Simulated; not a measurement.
# CsSbO6, PBE: a self-consistent calculation at fixed positions

Program: an electronic-structure code (development build), plane waves with its own PAW datasets. The cell is a known structure type with other elements put in, then strained and with its atoms displaced. It was generated, and needn't be a real material.

## Input

Lengths are in Å, energies in eV and positions fractional. Keys for the starting density, mixing and convergence are left out.

```yaml
crystal:
  lattice:
    - [3.949891, 2.228115, 2.6755]
    - [-3.894559, 2.198834, 2.620351]
    - [0.002308, -4.384505, 2.612756]
  atoms:
    - { symbol: Cs, position: [0.483206, 0.495715, 0.487165] }
    - { symbol: Sb, position: [0.045345, 0.023893, 0.054515] }
    - { symbol: O, position: [0.200478, 0.292036, 0.91421] }
    - { symbol: O, position: [0.900303, 0.200258, 0.261591] }
    - { symbol: O, position: [0.317529, 0.894197, 0.181869] }
    - { symbol: O, position: [0.798404, 0.71387, 0.072897] }
    - { symbol: O, position: [0.096289, 0.774665, 0.691981] }
    - { symbol: O, position: [0.723643, 0.095292, 0.772486] }
kpoints:
  mp_grid: { grid: [4, 4, 4], shift: [0.5, 0.5, 0.5] }
magnetization:
  spin_polarized: false
scf:
  occupations: { method: fermi_dirac }
  lower_state_search: "off"
hamiltonian:
  pseudopotentials: { kind: paw }
  xc: pbe
basis:
  ecutwfc: 420
```

## Result

- Free energy: -15539.9795 eV per cell, -1942.4974 eV per atom (its zero depends on the PAW datasets)
- Energy extrapolated to zero smearing: -15539.7381 eV per cell
- Valence electrons: 60
- k-points at the start of the run: 32
- Spin: not polarised

Electrons near each atom are the smooth valence density's integral over a sphere (radii in Å: Cs 1.40, Sb 1.40, O 0.95). The spheres may overlap, only waves up to 11 Å⁻¹ are summed, and the values aren't ionic charges.

| Atom | Electrons |
|---|---|
| Cs 1 | 6.69 |
| Sb 2 | 15.47 |
| O 3 | 5.57 |
| O 4 | 5.77 |
| O 5 | 5.62 |
| O 6 | 5.39 |
| O 7 | 5.25 |
| O 8 | 5.23 |

Long-wave Fourier components of the smooth valence density, as its integral over the cell times exp(-iG·r), in electrons:

| h k l | d, Å | Re | Im |
|---|---|---|---|
| 1 0 0 | 5.186 | 14.5 | -3.50 |
| 0 1 0 | 5.104 | 14.3 | -1.47 |
| 0 0 1 | 5.040 | 15.4 | -4.09 |
| 1 -1 0 | 3.922 | 11.7 | 0.79 |
| 1 0 -1 | 3.849 | 13.5 | -0.53 |
| 0 1 -1 | 3.824 | 13.4 | 2.03 |
| 1 0 1 | 3.418 | 12.5 | -4.34 |
| 1 1 0 | 3.407 | 13.1 | -3.25 |
| 0 1 1 | 3.387 | 12.7 | -4.93 |
| 1 -1 1 | 3.100 | 11.0 | -3.31 |
| 1 -1 -1 | 3.090 | 10.2 | 2.05 |
| 1 1 -1 | 3.056 | 10.6 | -2.72 |
| 1 1 1 | 2.636 | -15.8 | -8.20 |
| 2 0 0 | 2.593 | -1.42 | -1.93 |

This state isn't known to be the ground state.
